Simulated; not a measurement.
# SnNbRh, PBE with spin-orbit coupling: a self-consistent calculation at fixed positions

Program: an electronic-structure code (development build), plane waves with its own PAW datasets. The cell is strained, with displaced atoms. It was generated, and needn't be a real material.

## Input

Lengths are in Å, energies in eV and positions fractional. Keys for the starting density, mixing and convergence are left out.

```yaml
crystal:
  lattice:
    - [-0.027698, 3.07103, 3.287361]
    - [3.030677, 0.020535, 3.239129]
    - [3.112311, 3.104432, -0.0611]
  atoms:
    - { symbol: Sn, position: [0.207915, 0.295663, 0.263371] }
    - { symbol: Nb, position: [0.982233, 0.012994, 0.985854], spin: 1, spin_axis: [0.70793, 0.70614, -0.0139] }
    - { symbol: Rh, position: [0.525487, 0.476676, 0.502916], spin: 1, spin_axis: [0.70793, 0.70614, -0.0139] }
kpoints:
  mp_grid: { grid: [5, 5, 5], shift: [0.5, 0.0, 0.5] }
magnetization:
  noncollinear: true
  spin_orbit: true
scf:
  occupations: { method: fermi_dirac }
hamiltonian:
  pseudopotentials: { kind: paw_fr }
  xc: pbe
basis:
  ecutwfc: 420
```

## Result

- Free energy: -16983.0670 eV per cell, -5661.0223 eV per atom (its zero depends on the PAW datasets)
- Energy extrapolated to zero smearing: -16983.0135 eV per cell
- Valence electrons: 44
- k-points at the start of the run: 125
- Spin: spinor wavefunctions, with every site's spin moment under 0.01 μB

Electrons near each atom are the smooth valence density's integral over a sphere (radii in Å: Sn 1.40, Nb 1.40, Rh 1.40). The spheres may overlap, only waves up to 11 Å⁻¹ are summed, and the values aren't ionic charges.

| Atom | Electrons |
|---|---|
| Sn 1 | 12.75 |
| Nb 2 | 11.22 |
| Rh 3 | 16.21 |

Long-wave Fourier components of the smooth valence density, as the integral over the cell of the density times exp(-iG·r), in electrons:

| h k l | d, Å | Re | Im |
|---|---|---|---|
| 0 0 1 | 3.702 | -5.08 | -8.55 |
| 1 0 0 | 3.647 | -1.63 | -6.21 |
| 1 1 1 | 3.611 | -3.25 | 10.7 |
| 0 1 0 | 3.576 | -6.76 | -11.4 |
| 1 1 0 | 3.292 | 10.1 | 0.27 |
| 0 1 1 | 3.084 | 9.94 | 4.53 |
| 1 0 1 | 3.077 | 9.26 | -2.09 |
| 1 0 -1 | 2.290 | 18.5 | 1.07 |
| 0 1 -1 | 2.252 | 18.2 | -0.71 |
| 2 1 1 | 2.244 | 18.2 | 0.50 |
| 1 2 1 | 2.213 | 17.6 | -1.23 |
| 1 1 2 | 2.197 | 17.7 | -0.58 |
| 1 -1 0 | 2.159 | 16.1 | 1.58 |
| 1 1 -1 | 1.985 | -2.59 | -5.31 |

This state isn't known to be the ground state.
